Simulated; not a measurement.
# Rh2Er2, PBE: a self-consistent calculation at fixed positions

Program: an electronic-structure code (development build), plane waves with its own PAW datasets. The cell matches entry 2310285 of the Crystallography Open Database, at 0.995 times its volume per atom.

## Input

Lengths are in Å, energies in eV and positions fractional. Keys for the starting density, mixing and convergence are left out.

```yaml
crystal:
  lattice:
    - [6.73348469, 0.0, 0.0]
    - [0.0, 3.36674235, 0.0]
    - [0.0, 0.0, 3.36674235]
  atoms:
    - { symbol: Rh, position: [0.25, 0.5, 0.5], spin: 1.0 }
    - { symbol: Rh, position: [0.75, 0.5, 0.5], spin: -1.0 }
    - { symbol: Er, position: [0.0, 0.0, 0.0], spin: 3.0 }
    - { symbol: Er, position: [0.5, 0.0, 0.0], spin: -3.0 }
kpoints:
  mp_grid: { grid: [3, 5, 5], shift: [0.5, 0.0, 0.0] }
magnetization:
  spin_polarized: true
scf:
  occupations: { method: fermi_dirac, width: 0.0142 }
hamiltonian:
  pseudopotentials: { kind: paw }
  xc: pbe
basis:
  ecutwfc: 420
```

## Result

- Free energy: -36983.1977 eV per cell, -9245.7994 eV per atom (its zero depends on the PAW datasets)
- Energy extrapolated to zero smearing: -36983.1975 eV per cell
- Valence electrons: 78
- k-points at the start of the run: 38 (the crystal's symmetry wasn't imposed)
- Spin: collinear
- Total spin moment of the cell: about 0.0 μB

Electrons near each atom are the smooth valence density's integral over a sphere (radii in Å: Rh 1.40, Er 1.40). The spheres may overlap, only waves up to 11 Å⁻¹ are summed, and the values aren't ionic charges. The spin moments are the program's own, from other spheres that don't overlap.

| Atom | Electrons | Spin moment, μB |
|---|---|---|
| Rh 1 | 16.27 | 0.00 |
| Rh 2 | 16.27 | 0.00 |
| Er 3 | 20.07 | 2.75 |
| Er 4 | 20.07 | -2.75 |

Long-wave Fourier components of the smooth valence density, as its integral over the cell times exp(-iG·r), in electrons:

| h k l | d, Å | Re | Im |
|---|---|---|---|
| 0 0 1 | 3.367 | 7.51 | 0.00 |
| 0 1 0 | 3.367 | 7.51 | 0.00 |
| 2 0 0 | 3.367 | 7.50 | 0.00 |
| 0 1 1 | 2.381 | 41.1 | 0.00 |
| 0 1 -1 | 2.381 | 41.1 | 0.00 |
| 2 0 1 | 2.381 | 41.1 | 0.00 |
| 2 0 -1 | 2.381 | 41.1 | 0.00 |
| 2 1 0 | 2.381 | 41.1 | 0.00 |
| 2 -1 0 | 2.381 | 41.1 | 0.00 |
| 2 1 1 | 1.944 | 7.03 | 0.00 |
| 2 1 -1 | 1.944 | 7.03 | 0.00 |
| 2 -1 1 | 1.944 | 7.03 | 0.00 |
| 2 -1 -1 | 1.944 | 7.03 | 0.00 |
| 0 0 2 | 1.683 | 25.8 | 0.00 |

This state isn't known to be the ground state. An open f shell has many self-consistent states, and a run often ends in a higher one.
